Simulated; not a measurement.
# Sm3Pt3Zn3, PBE: a self-consistent calculation at fixed positions

Program: an electronic-structure code (development build), plane waves with its own PAW datasets. The cell is a known structure type with other elements put in, at an estimated volume. It was generated, and needn't be a real material.

## Input

Lengths are in Å, energies in eV and positions fractional. Keys for the starting density, mixing and convergence are left out.

```yaml
crystal:
  lattice:
    - [3.74640416, 6.48896041, 0.0]
    - [-3.74640416, 6.48896041, 0.0]
    - [0.0, 0.0, 4.12764259]
  atoms:
    - { symbol: Sm, position: [0.4124, 0.5876, 0.0], spin: 5.0 }
    - { symbol: Sm, position: [0.5876, 0.0, 0.0], spin: 5.0 }
    - { symbol: Sm, position: [0.0, 0.4124, 0.0], spin: 5.0 }
    - { symbol: Pt, position: [0.0, 0.0, 0.0] }
    - { symbol: Zn, position: [0.7571, 0.2429, 0.5] }
    - { symbol: Zn, position: [0.2429, 0.0, 0.5] }
    - { symbol: Zn, position: [0.0, 0.7571, 0.5] }
    - { symbol: Pt, position: [0.3333, 0.3334, 0.5] }
    - { symbol: Pt, position: [0.6667, 0.6666, 0.5] }
kpoints:
  mp_grid: { grid: [3, 3, 4], shift: [0.0, 0.0, 0.0] }
magnetization:
  spin_polarized: true
scf:
  occupations: { method: fermi_dirac }
hamiltonian:
  pseudopotentials: { kind: paw }
  xc: pbe
basis:
  ecutwfc: 420
```

## Result

- Free energy: -72267.2857 eV per cell, -8029.6984 eV per atom (its zero depends on the PAW datasets)
- Energy extrapolated to zero smearing: -72266.9068 eV per cell
- Valence electrons: 138
- k-points at the start of the run: 19 (the crystal's symmetry wasn't imposed)
- Spin: collinear
- Total spin moment of the cell: about 17.4 μB

Electrons near each atom are the smooth valence density's integral over a sphere (radii in Å: Sm 1.40, Pt 1.40, Zn 1.40). The spheres may overlap, only waves up to 11 Å⁻¹ are summed, and the values aren't ionic charges. The spin moments are the program's own, from other spheres that don't overlap.

| Atom | Electrons | Spin moment, μB |
|---|---|---|
| Sm 1 | 13.72 | 5.57 |
| Sm 2 | 13.72 | 5.57 |
| Sm 3 | 13.72 | 5.57 |
| Pt 4 | 16.96 | -0.04 |
| Zn 5 | 11.15 | 0.01 |
| Zn 6 | 11.15 | 0.01 |
| Zn 7 | 11.15 | 0.01 |
| Pt 8 | 16.94 | -0.06 |
| Pt 9 | 16.94 | -0.06 |

Long-wave Fourier components of the smooth valence density, as the integral over the cell of the density times exp(-iG·r), in electrons:

| h k l | d, Å | Re | Im |
|---|---|---|---|
| 0 1 0 | 6.489 | 2.32 | 0.00 |
| 1 0 0 | 6.489 | 2.34 | 0.00 |
| 1 1 0 | 6.489 | 2.34 | 0.00 |
| 0 0 1 | 4.128 | -9.53 | 0.00 |
| 1 -1 0 | 3.746 | 17.2 | 2.37 |
| 1 2 0 | 3.746 | 17.2 | 2.37 |
| 2 1 0 | 3.746 | 17.2 | -2.37 |
| 0 1 1 | 3.483 | 7.81 | 0.00 |
| 0 1 -1 | 3.483 | 7.81 | 0.00 |
| 1 0 1 | 3.483 | 7.80 | 0.00 |
| 1 0 -1 | 3.483 | 7.80 | 0.00 |
| 1 1 1 | 3.483 | 7.80 | 0.00 |
| 1 1 -1 | 3.483 | 7.80 | 0.00 |
| 0 2 0 | 3.244 | 9.16 | 0.00 |

This state isn't known to be the ground state. An open f shell has many self-consistent states, and a run often ends in a higher one.
